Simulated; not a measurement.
# W2Se4, a composed functional: a self-consistent calculation at fixed positions

Program: an electronic-structure code (development build), plane waves with its own PAW datasets. The cell is strained, with displaced atoms. It was generated, and needn't be a real material.

## Input

Lengths are in Å, energies in eV and positions fractional. Keys for the starting density, mixing and convergence are left out.

```yaml
crystal:
  lattice:
    - [1.586238, 2.756156, -0.017585]
    - [-1.622681, 2.777197, -0.026287]
    - [0.034302, -0.099856, 12.574807]
  atoms:
    - { symbol: W, position: [0.354745, 0.327786, 0.251901], spin: 1.0 }
    - { symbol: W, position: [0.662274, 0.683459, 0.747267], spin: 1.0 }
    - { symbol: Se, position: [0.313826, 0.328198, 0.622871] }
    - { symbol: Se, position: [0.6494, 0.67645, 0.118721] }
    - { symbol: Se, position: [0.310029, 0.333352, 0.878995] }
    - { symbol: Se, position: [0.680964, 0.655567, 0.372883] }
kpoints:
  mp_grid: { grid: [4, 4, 1], shift: [0, 0, 0] }
magnetization:
  spin_polarized: true
scf:
  occupations: { method: fermi_dirac }
hamiltonian:
  pseudopotentials: { kind: paw }
  xc: { preset: r2scan0, exx: 0.093 }
basis:
  ecutwfc: 500
```

## Result

The hybrid ran on the mesh above. Its free energy and density were then corrected to a 6×6×2 mesh, by adding the change that an r2SCAN run showed between the two meshes.

- Free energy: -42705.6124 eV per cell, -7117.6021 eV per atom (its zero depends on the PAW datasets)
- Valence electrons: 92
- k-points at the start of the run: 10
- Spin: collinear, with every site's spin moment under 0.01 μB

Electrons near each atom are the smooth valence density's integral over a sphere (radii in Å: W 1.40, Se 1.40). The spheres may overlap, only waves up to 11 Å⁻¹ are summed, and the values aren't ionic charges.

| Atom | Electrons |
|---|---|
| W 1 | 12.86 |
| W 2 | 12.82 |
| Se 3 | 15.52 |
| Se 4 | 15.35 |
| Se 5 | 15.38 |
| Se 6 | 15.59 |

Long-wave Fourier components of the smooth valence density, as its integral over the cell times exp(-iG·r), in electrons:

| h k l | d, Å | Re | Im |
|---|---|---|---|
| 0 0 1 | 12.573 | 0.31 | -0.13 |
| 0 0 2 | 6.287 | -21.9 | -0.10 |
| 0 0 3 | 4.191 | 2.68 | 0.38 |
| 0 0 4 | 3.143 | -29.1 | -1.67 |
| 0 1 0 | 2.792 | -26.5 | -0.04 |
| 1 1 0 | 2.766 | -29.5 | -1.30 |
| 1 0 0 | 2.760 | -25.8 | -1.00 |
| 0 1 -1 | 2.732 | -12.4 | 0.09 |
| 0 1 1 | 2.718 | 13.4 | 1.53 |
| 1 1 -1 | 2.711 | 12.5 | 2.44 |
| 1 0 -1 | 2.698 | -15.7 | -2.95 |
| 1 0 1 | 2.694 | 13.4 | 1.77 |
| 1 1 1 | 2.693 | -11.7 | -3.29 |
| 0 1 -2 | 2.563 | 3.85 | 1.02 |

This state isn't known to be the ground state.
